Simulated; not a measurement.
# PSbBa2, r2SCAN +U: a self-consistent calculation at fixed positions

Program: an electronic-structure code (development build), plane waves with its own PAW datasets. The cell is a known structure type with other elements put in, at an estimated volume. It was generated, and needn't be a real material.

## Input

Lengths are in Å, energies in eV and positions fractional. Keys for the starting density, mixing and convergence are left out.

```yaml
crystal:
  lattice:
    - [2.364661, 4.095708, 0.0]
    - [-2.364661, 4.095708, 0.0]
    - [-2.364661, 1.365233, 7.730719]
  atoms:
    - { symbol: P, position: [0.5, 0.0, 0.5] }
    - { symbol: Sb, position: [0.0, 0.0, 0.0] }
    - { symbol: Ba, position: [0.245, 0.51, 0.735] }
    - { symbol: Ba, position: [0.755, 0.49, 0.265] }
kpoints:
  mp_grid: { grid: [5, 5, 3], shift: [0.0, 0.0, 0.0] }
magnetization:
  spin_polarized: false
scf:
  occupations: { method: fermi_dirac }
  lower_state_search: "off"
hamiltonian:
  pseudopotentials: { kind: paw }
  xc: r2scan
  hubbard:
    projectors: all-electron-ortho-atomic
    sites: [{ species: P, l: p, u_eff: 2.7 }]
basis:
  ecutwfc: 500
```

## Result

- Free energy: -19189.1276 eV per cell, -4797.2819 eV per atom (its zero depends on the PAW datasets)
- Energy extrapolated to zero smearing: -19189.0366 eV per cell
- Valence electrons: 40
- k-points at the start of the run: 24
- Spin: not polarised

Electrons near each atom are the smooth valence density's integral over a sphere (radii in Å: P 1.39, Sb 1.40, Ba 1.40). The spheres may overlap, only waves up to 11 Å⁻¹ are summed, and the values aren't ionic charges.

| Atom | Electrons |
|---|---|
| P 1 | 4.33 |
| Sb 2 | 13.14 |
| Ba 3 | 7.37 |
| Ba 4 | 7.37 |

Eigenvalues of the Hubbard occupation matrices (for one spin):

- P 1 3p: 0.76 0.79 0.79

Long-wave Fourier components of the smooth valence density, as its integral over the cell times exp(-iG·r), in electrons:

| h k l | d, Å | Re | Im |
|---|---|---|---|
| 0 0 1 | 7.731 | 7.66 | 0.00 |
| 1 0 0 | 4.033 | 8.23 | 0.00 |
| 0 1 1 | 4.033 | 8.23 | 0.00 |
| 1 1 0 | 4.033 | 8.23 | 0.00 |
| 0 0 2 | 3.865 | 3.80 | 0.00 |
| 0 1 0 | 3.862 | 3.64 | 0.00 |
| 1 0 -1 | 3.862 | 3.64 | 0.00 |
| 1 1 1 | 3.862 | 3.64 | 0.00 |
| 0 1 2 | 3.345 | 20.1 | 0.00 |
| 1 0 1 | 3.345 | 20.1 | 0.00 |
| 1 1 -1 | 3.345 | 20.1 | 0.00 |
| 0 1 -1 | 3.070 | 8.24 | 0.00 |
| 1 0 -2 | 3.070 | 8.24 | 0.00 |
| 1 1 2 | 3.070 | 8.24 | 0.00 |

This state isn't known to be the ground state.
